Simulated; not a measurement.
# Si4Ir4Ca3, PBE with spin-orbit coupling: a self-consistent calculation at fixed positions

Program: an electronic-structure code (development build), plane waves with its own PAW datasets. The cell is strained, with displaced atoms. It was generated, and needn't be a real material.

## Input

Lengths are in Å, energies in eV and positions fractional. Keys for the starting density, mixing and convergence are left out.

```yaml
crystal:
  lattice:
    - [-3.749619, 3.707161, 3.729401]
    - [3.716606, -3.591793, 3.581021]
    - [3.812355, 3.654529, -3.614033]
  atoms:
    - { symbol: Si, position: [0.592324, 0.623041, 0.61703] }
    - { symbol: Si, position: [0.35629, 0.992968, 0.004678] }
    - { symbol: Si, position: [0.018071, 0.005954, 0.352834] }
    - { symbol: Si, position: [0.0082, 0.377986, 0.992632] }
    - { symbol: Ir, position: [0.25369, 0.252328, 0.254012] }
    - { symbol: Ir, position: [0.734263, 0.99461, 0.003139] }
    - { symbol: Ir, position: [0.009587, 0.015402, 0.736362] }
    - { symbol: Ir, position: [0.975056, 0.727195, 0.008786] }
    - { symbol: Ca, position: [0.003475, 0.497148, 0.534381] }
    - { symbol: Ca, position: [0.496124, 0.012119, 0.492802] }
    - { symbol: Ca, position: [0.486078, 0.477787, 0.961553] }
kpoints:
  mp_grid: { grid: [4, 4, 4], shift: [0.5, 0.0, 0.0] }
magnetization:
  noncollinear: true
  spin_orbit: true
scf:
  occupations: { method: fermi_dirac }
hamiltonian:
  pseudopotentials: { kind: paw_fr }
  xc: pbe
basis:
  ecutwfc: 420
```

## Result

- Free energy: -55870.2061 eV per cell, -5079.1096 eV per atom (its zero depends on the PAW datasets)
- Energy extrapolated to zero smearing: -55870.1332 eV per cell
- Valence electrons: 114
- k-points at the start of the run: 32
- Spin: spinor wavefunctions, with every site's spin moment under 0.01 μB

Electrons near each atom are the smooth valence density's integral over a sphere (radii in Å: Si 1.40, Ir 1.40, Ca 1.40). The spheres may overlap, only waves up to 11 Å⁻¹ are summed, and the values aren't ionic charges.

| Atom | Electrons |
|---|---|
| Si 1 | 3.70 |
| Si 2 | 3.86 |
| Si 3 | 4.43 |
| Si 4 | 3.98 |
| Ir 5 | 16.54 |
| Ir 6 | 16.29 |
| Ir 7 | 16.21 |
| Ir 8 | 16.47 |
| Ca 9 | 8.49 |
| Ca 10 | 8.56 |
| Ca 11 | 8.61 |

Long-wave Fourier components of the smooth valence density, as its integral over the cell times exp(-iG·r), in electrons:

| h k l | d, Å | Re | Im |
|---|---|---|---|
| 0 0 1 | 5.308 | 20.6 | 1.82 |
| 1 0 0 | 5.269 | 20.0 | -0.82 |
| 1 0 -1 | 5.268 | 18.9 | 2.92 |
| 0 1 0 | 5.219 | 19.6 | -2.86 |
| 1 -1 0 | 5.218 | 21.4 | -0.32 |
| 0 1 -1 | 5.105 | 16.4 | 4.94 |
| 1 -1 -1 | 3.764 | 14.0 | -0.40 |
| 1 -1 1 | 3.679 | 11.1 | -0.04 |
| 1 1 -1 | 3.654 | 5.76 | 0.14 |
| 0 1 1 | 3.071 | -6.65 | 15.0 |
| 1 0 1 | 3.057 | -6.56 | 18.9 |
| 1 0 -2 | 3.056 | -8.39 | 27.1 |
| 2 -1 -1 | 3.055 | -4.83 | -16.9 |
| 2 0 -1 | 3.034 | -9.14 | -17.5 |

This state isn't known to be the ground state.
